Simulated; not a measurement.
# Ni4Rh2, PBE: a self-consistent calculation at fixed positions

Program: an electronic-structure code (development build), plane waves with its own PAW datasets. The cell is a known structure type with other elements put in, then strained and with its atoms displaced. It was generated, and needn't be a real material.

## Input

Lengths are in Å, energies in eV and positions fractional. Keys for the starting density, mixing and convergence are left out.

```yaml
crystal:
  lattice:
    - [0.00178, 3.091336, 3.089574]
    - [3.075084, 0.066333, 3.025022]
    - [3.12323, 3.074929, 0.018187]
  atoms:
    - { symbol: Ni, position: [0.617321, 0.616885, 0.611453] }
    - { symbol: Ni, position: [0.07286, 0.604239, 0.61172] }
    - { symbol: Ni, position: [0.655347, 0.602867, 0.104724] }
    - { symbol: Ni, position: [0.633145, 0.102953, 0.633849] }
    - { symbol: Rh, position: [0.021551, 0.977998, 0.940968] }
    - { symbol: Rh, position: [0.239323, 0.279351, 0.244588] }
kpoints:
  mp_grid: { grid: [5, 5, 5], shift: [0.5, 0.5, 0.5] }
magnetization:
  spin_polarized: false
scf:
  occupations: { method: fermi_dirac }
  lower_state_search: "off"
hamiltonian:
  pseudopotentials: { kind: paw }
  xc: pbe
basis:
  ecutwfc: 420
```

## Result

- Free energy: -36158.9830 eV per cell, -6026.4972 eV per atom (its zero depends on the PAW datasets)
- Energy extrapolated to zero smearing: -36158.7925 eV per cell
- Valence electrons: 106
- k-points at the start of the run: 63
- Spin: not polarised

Electrons near each atom are the smooth valence density's integral over a sphere (radii in Å: Ni 1.38, Rh 1.40). The spheres may overlap, only waves up to 11 Å⁻¹ are summed, and the values aren't ionic charges.

| Atom | Electrons |
|---|---|
| Ni 1 | 19.38 |
| Ni 2 | 19.54 |
| Ni 3 | 19.25 |
| Ni 4 | 19.28 |
| Rh 5 | 16.98 |
| Rh 6 | 16.93 |

Long-wave Fourier components of the smooth valence density, as its integral over the cell times exp(-iG·r), in electrons:

| h k l | d, Å | Re | Im |
|---|---|---|---|
| 1 1 1 | 3.573 | -2.52 | -7.42 |
| 1 0 0 | 3.570 | -2.90 | 12.7 |
| 0 0 1 | 3.543 | -8.85 | 13.1 |
| 0 1 0 | 3.470 | -12.7 | 8.47 |
| 0 1 1 | 3.098 | -1.26 | 6.93 |
| 1 0 1 | 3.049 | -4.52 | 0.47 |
| 1 1 0 | 3.047 | -6.56 | -0.08 |
| 1 1 2 | 2.191 | 11.7 | 5.82 |
| 1 0 -1 | 2.189 | 15.1 | -3.00 |
| 2 1 1 | 2.185 | 19.1 | -11.0 |
| 1 2 1 | 2.156 | 11.4 | 6.48 |
| 1 -1 0 | 2.155 | 14.2 | -3.86 |
| 0 1 -1 | 2.126 | 14.4 | -5.38 |
| 0 1 2 | 1.874 | 11.4 | 29.5 |

This state isn't known to be the ground state.
